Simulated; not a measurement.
# N2F6H6Sb2, PBE: a self-consistent calculation at fixed positions

Program: an electronic-structure code (development build), plane waves with its own PAW datasets. The cell is a known structure type with other elements put in, then strained and with its atoms displaced. It was generated, and needn't be a real material.

## Input

Lengths are in Å, energies in eV and positions fractional. Keys for the starting density, mixing and convergence are left out.

```yaml
crystal:
  lattice:
    - [-5.820513, -0.220354, 0.08439]
    - [-0.220354, -5.779152, -0.091093]
    - [0.033736, 2.972088, 5.288278]
  atoms:
    - { symbol: "N", position: [0.769504, 0.338922, 0.18179] }
    - { symbol: "N", position: [0.231425, 0.841693, 0.178694] }
    - { symbol: F, position: [0.720221, 0.94934, 0.409599] }
    - { symbol: F, position: [0.277657, 0.454207, 0.417293] }
    - { symbol: F, position: [0.49941, 0.407201, 0.817808] }
    - { symbol: F, position: [0.497274, 0.904084, 0.811908] }
    - { symbol: H, position: [0.718526, 0.549501, 0.267684] }
    - { symbol: H, position: [0.278963, 0.727911, 0.269395] }
    - { symbol: H, position: [0.283088, 0.047179, 0.268694] }
    - { symbol: H, position: [0.71685, 0.224092, 0.270948] }
    - { symbol: Sb, position: [0.749395, 0.152685, 0.810027] }
    - { symbol: Sb, position: [0.247395, 0.650159, 0.805014] }
    - { symbol: H, position: [0.936826, 0.371853, 0.234058] }
    - { symbol: H, position: [0.06364, 0.864619, 0.230609] }
    - { symbol: F, position: [0.997082, 0.38788, 0.776576] }
    - { symbol: F, position: [0.003923, 0.889023, 0.77457] }
kpoints:
  mp_grid: { grid: [3, 4, 4], shift: [0.0, 0.0, 0.0] }
magnetization:
  spin_polarized: false
scf:
  occupations: { method: fermi_dirac }
  lower_state_search: "off"
hamiltonian:
  pseudopotentials: { kind: paw }
  xc: pbe
basis:
  ecutwfc: 420
```

## Result

- Free energy: -18680.7012 eV per cell, -1167.5438 eV per atom (its zero depends on the PAW datasets)
- Energy extrapolated to zero smearing: -18680.6953 eV per cell
- Valence electrons: 88
- k-points at the start of the run: 26
- Spin: not polarised

Electrons near each atom are the smooth valence density's integral over a sphere (radii in Å: N 1.02, F 0.96, H 0.66, Sb 1.40). The spheres may overlap, only waves up to 11 Å⁻¹ are summed, and the values aren't ionic charges.

| Atom | Electrons |
|---|---|
| N 1 | 5.53 |
| N 2 | 5.55 |
| F 3 | 6.70 |
| F 4 | 6.72 |
| F 5 | 6.84 |
| F 6 | 6.74 |
| H 7 | 0.84 |
| H 8 | 0.84 |
| H 9 | 0.80 |
| H 10 | 0.78 |
| Sb 11 | 13.70 |
| Sb 12 | 13.75 |
| H 13 | 0.94 |
| H 14 | 0.97 |
| F 15 | 6.74 |
| F 16 | 6.84 |

Long-wave Fourier components of the smooth valence density, as its integral over the cell times exp(-iG·r), in electrons:

| h k l | d, Å | Re | Im |
|---|---|---|---|
| 1 0 0 | 5.806 | -0.36 | -0.19 |
| 0 0 1 | 5.239 | 7.96 | 28.0 |
| 0 1 -1 | 5.123 | 0.11 | -0.06 |
| 0 1 0 | 4.981 | -0.17 | 0.15 |
| 1 0 1 | 3.951 | 0.18 | 0.90 |
| 1 1 -1 | 3.946 | 22.7 | -18.0 |
| 1 1 0 | 3.941 | 21.6 | 17.8 |
| 1 0 -1 | 3.831 | -0.88 | -0.26 |
| 1 -1 1 | 3.744 | -21.8 | -17.9 |
| 1 -1 0 | 3.638 | -21.0 | 17.3 |
| 0 1 -2 | 3.032 | -0.85 | -0.36 |
| 0 1 1 | 2.944 | 0.13 | -0.71 |
| 2 0 0 | 2.903 | -13.7 | -0.31 |
| 0 2 -1 | 2.882 | -13.6 | -1.03 |

This state isn't known to be the ground state.
